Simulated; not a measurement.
# Yb4Mg3Pd4, a composed functional +U: a self-consistent calculation at fixed positions

Program: an electronic-structure code (development build), plane waves with its own PAW datasets. The cell is a crystal's, with a point defect. It was generated, and needn't be a real material.

## Input

Lengths are in Å, energies in eV and positions fractional. Keys for the starting density, mixing and convergence are left out.

```yaml
crystal:
  lattice:
    - [7.154571, 0.058547, 0.119331]
    - [0.034057, 4.109486, -0.042672]
    - [0.139144, -0.085536, 8.609449]
  atoms:
    - { symbol: Yb, position: [0.038846, 0.248431, 0.661289] }
    - { symbol: Yb, position: [0.434732, 0.761877, 0.200577] }
    - { symbol: Yb, position: [0.499199, 0.248934, 0.793425] }
    - { symbol: Yb, position: [0.970421, 0.762204, 0.316639] }
    - { symbol: Mg, position: [0.332509, 0.727159, 0.565244] }
    - { symbol: Mg, position: [0.619876, 0.310733, 0.457862] }
    - { symbol: Mg, position: [0.857474, 0.711291, 0.942426] }
    - { symbol: Pd, position: [0.227481, 0.207708, 0.362442] }
    - { symbol: Pd, position: [0.206457, 0.761765, 0.87855] }
    - { symbol: Pd, position: [0.790279, 0.305494, 0.156809] }
    - { symbol: Pd, position: [0.714943, 0.710065, 0.605017] }
kpoints:
  mp_grid: { grid: [3, 5, 2], shift: [0.0, 0.0, 0.0] }
magnetization:
  spin_polarized: false
scf:
  occupations: { method: fermi_dirac }
hamiltonian:
  pseudopotentials: { kind: paw }
  xc: { exchange: rpbe, correlation: pbe }
  hubbard:
    projectors: all-electron-ortho-atomic
    sites:
      - { species: Pd, l: d, u_eff: 1.65 }
      - { species: Yb, l: f, u_eff: 6.24 }
basis:
  ecutwfc: 420
```

## Result

- Free energy: -88931.5768 eV per cell, -8084.6888 eV per atom (its zero depends on the PAW datasets)
- Energy extrapolated to zero smearing: -88931.4903 eV per cell
- Valence electrons: 198
- k-points at the start of the run: 16
- Spin: not polarised

Electrons near each atom are the smooth valence density's integral over a sphere (radii in Å: Yb 1.40, Mg 1.40, Pd 1.40). The spheres may overlap, only waves up to 11 Å⁻¹ are summed, and the values aren't ionic charges.

| Atom | Electrons |
|---|---|
| Yb 1 | 22.17 |
| Yb 2 | 22.13 |
| Yb 3 | 22.15 |
| Yb 4 | 22.26 |
| Mg 5 | 9.15 |
| Mg 6 | 9.40 |
| Mg 7 | 8.99 |
| Pd 8 | 17.46 |
| Pd 9 | 17.29 |
| Pd 10 | 17.31 |
| Pd 11 | 17.47 |

Eigenvalues of the Hubbard occupation matrices (for one spin):

- Yb 1 4f: 0.99 0.99 0.99 0.99 0.99 1.00 1.00
- Yb 2 4f: 0.99 0.99 0.99 1.00 1.00 1.00 1.00
- Yb 3 4f: 0.99 0.99 0.99 0.99 1.00 1.00 1.00
- Yb 4 4f: 0.99 0.99 0.99 0.99 0.99 0.99 1.00
- Pd 8 4d: 0.93 0.95 0.95 0.96 0.96
- Pd 9 4d: 0.95 0.95 0.96 0.96 0.97
- Pd 10 4d: 0.94 0.95 0.96 0.96 0.97
- Pd 11 4d: 0.95 0.96 0.96 0.96 0.97

Long-wave Fourier components of the smooth valence density, as its integral over the cell times exp(-iG·r), in electrons:

| h k l | d, Å | Re | Im |
|---|---|---|---|
| 0 0 1 | 8.604 | -19.9 | -1.54 |
| 1 0 0 | 7.151 | 2.69 | -4.86 |
| 1 0 1 | 5.591 | -4.72 | -4.25 |
| 1 0 -1 | 5.412 | -12.9 | 7.23 |
| 0 0 2 | 4.302 | -39.2 | 0.68 |
| 0 1 0 | 4.108 | -6.56 | 9.02 |
| 1 0 2 | 3.742 | 32.3 | 16.1 |
| 0 1 -1 | 3.738 | -21.8 | 13.6 |
| 0 1 1 | 3.678 | 22.4 | 7.69 |
| 1 0 -2 | 3.634 | -24.9 | 3.80 |
| 1 1 0 | 3.589 | 6.66 | -11.3 |
| 2 0 0 | 3.575 | 10.7 | 7.96 |
| 1 -1 0 | 3.537 | -2.60 | -18.3 |
| 2 0 1 | 3.341 | 26.1 | 24.4 |

This state isn't known to be the ground state.
